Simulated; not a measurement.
# LaRh3, a composed functional: a self-consistent calculation at fixed positions

Program: an electronic-structure code (development build), plane waves with its own PAW datasets. The cell is a known structure type with other elements put in, at an estimated volume. It was generated, and needn't be a real material.

## Input

Lengths are in Å, energies in eV and positions fractional. Keys for the starting density, mixing and convergence are left out.

```yaml
crystal:
  lattice:
    - [4.212859, 0.0, 0.0]
    - [0.0, 4.212859, 0.0]
    - [0.0, 0.0, 4.212859]
  atoms:
    - { symbol: La, position: [0.0, 0.0, 0.0] }
    - { symbol: Rh, position: [0.0, 0.5, 0.5] }
    - { symbol: Rh, position: [0.5, 0.0, 0.5] }
    - { symbol: Rh, position: [0.5, 0.5, 0.0] }
kpoints:
  mp_grid: { grid: [4, 4, 4], shift: [0.5, 0.5, 0.5] }
magnetization:
  spin_polarized: false
scf:
  occupations: { method: fermi_dirac }
  lower_state_search: "off"
hamiltonian:
  pseudopotentials: { kind: paw }
  xc: { exchange: { slater: 0.22, rpw86: 0.78 }, correlation: lyp }
basis:
  ecutwfc: 420
```

## Result

- Free energy: -25425.1815 eV per cell, -6356.2954 eV per atom (its zero depends on the PAW datasets)
- Energy extrapolated to zero smearing: -25425.1004 eV per cell
- Valence electrons: 62
- k-points at the start of the run: 4
- Spin: not polarised

Electrons near each atom are the smooth valence density's integral over a sphere (radii in Å: La 1.40, Rh 1.40). The spheres may overlap, only waves up to 11 Å⁻¹ are summed, and the values aren't ionic charges.

| Atom | Electrons |
|---|---|
| La 1 | 8.47 |
| Rh 2 | 16.17 |
| Rh 3 | 16.17 |
| Rh 4 | 16.17 |

Long-wave Fourier components of the smooth valence density, as the integral over the cell of the density times exp(-iG·r), in electrons:

| h k l | d, Å | Re | Im |
|---|---|---|---|
| 0 0 1 | 4.213 | -6.96 | 0.00 |
| 0 1 0 | 4.213 | -6.96 | 0.00 |
| 1 0 0 | 4.213 | -6.96 | 0.00 |
| 0 1 1 | 2.979 | -6.67 | 0.00 |
| 0 1 -1 | 2.979 | -6.67 | 0.00 |
| 1 0 1 | 2.979 | -6.67 | 0.00 |
| 1 0 -1 | 2.979 | -6.67 | 0.00 |
| 1 1 0 | 2.979 | -6.67 | 0.00 |
| 1 -1 0 | 2.979 | -6.67 | 0.00 |
| 1 1 1 | 2.432 | 28.7 | 0.00 |
| 1 1 -1 | 2.432 | 28.7 | 0.00 |
| 1 -1 1 | 2.432 | 28.7 | 0.00 |
| 1 -1 -1 | 2.432 | 28.7 | 0.00 |
| 0 0 2 | 2.106 | 23.4 | 0.00 |

This state isn't known to be the ground state.
